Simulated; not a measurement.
# Ta4Sn8, PBE: a self-consistent calculation at fixed positions

Program: an electronic-structure code (development build), plane waves with its own PAW datasets. The cell is disordered. It was generated, and needn't be a real material.

## Input

Lengths are in Å, energies in eV and positions fractional. Keys for the starting density, mixing and convergence are left out.

```yaml
crystal:
  lattice:
    - [6.957415, -0.593501, 0.918616]
    - [-0.984244, 7.229952, 0.286755]
    - [1.293328, -0.119908, 5.931274]
  atoms:
    - { symbol: Ta, position: [0.004911, 0.50811, 0.314055] }
    - { symbol: Ta, position: [0.658037, 0.98397, 0.076593] }
    - { symbol: Ta, position: [0.265595, 0.199281, 0.294285] }
    - { symbol: Ta, position: [0.608127, 0.628833, 0.782534] }
    - { symbol: Sn, position: [0.631942, 0.600125, 0.260019] }
    - { symbol: Sn, position: [0.541729, 0.180567, 0.730157] }
    - { symbol: Sn, position: [0.054362, 0.80261, 0.673892] }
    - { symbol: Sn, position: [0.268113, 0.835741, 0.985658] }
    - { symbol: Sn, position: [0.839705, 0.959454, 0.446325] }
    - { symbol: Sn, position: [0.844581, 0.380923, 0.905693] }
    - { symbol: Sn, position: [0.114386, 0.143924, 0.879636] }
    - { symbol: Sn, position: [0.253132, 0.505551, 0.621937] }
kpoints:
  mp_grid: { grid: [3, 3, 3], shift: [0.0, 0.5, 0.0] }
magnetization:
  spin_polarized: false
scf:
  occupations: { method: fermi_dirac }
  lower_state_search: "off"
hamiltonian:
  pseudopotentials: { kind: paw }
  xc: pbe
basis:
  ecutwfc: 420
```

## Result

- Free energy: -87913.3865 eV per cell, -7326.1155 eV per atom (its zero depends on the PAW datasets)
- Energy extrapolated to zero smearing: -87913.2093 eV per cell
- Valence electrons: 164
- k-points at the start of the run: 14
- Spin: not polarised

Electrons near each atom are the smooth valence density's integral over a sphere (radii in Å: Ta 1.40, Sn 1.40). The spheres may overlap, only waves up to 11 Å⁻¹ are summed, and the values aren't ionic charges.

| Atom | Electrons |
|---|---|
| Ta 1 | 10.85 |
| Ta 2 | 10.96 |
| Ta 3 | 10.85 |
| Ta 4 | 11.00 |
| Sn 5 | 12.37 |
| Sn 6 | 12.32 |
| Sn 7 | 12.43 |
| Sn 8 | 12.42 |
| Sn 9 | 12.34 |
| Sn 10 | 12.47 |
| Sn 11 | 12.47 |
| Sn 12 | 12.51 |

Long-wave Fourier components of the smooth valence density, as its integral over the cell times exp(-iG·r), in electrons:

| h k l | d, Å | Re | Im |
|---|---|---|---|
| 0 1 0 | 7.121 | -0.49 | 3.02 |
| 1 0 0 | 6.460 | 7.66 | 1.03 |
| 0 0 1 | 5.698 | 7.32 | 15.9 |
| 1 -1 0 | 5.418 | 6.23 | -2.31 |
| 1 0 1 | 5.270 | -0.18 | 2.70 |
| 0 1 1 | 4.603 | 12.2 | -4.06 |
| 1 -1 1 | 4.498 | -8.58 | -12.9 |
| 1 1 0 | 4.332 | -3.85 | -1.87 |
| 0 1 -1 | 4.310 | 7.29 | -6.22 |
| 1 1 1 | 4.015 | -3.40 | -15.2 |
| 1 0 -1 | 3.688 | -14.4 | 1.39 |
| 0 2 0 | 3.561 | 9.73 | -9.60 |
| 1 -1 -1 | 3.529 | -24.3 | 3.01 |
| 1 -2 0 | 3.458 | 5.28 | -3.83 |

This state isn't known to be the ground state.
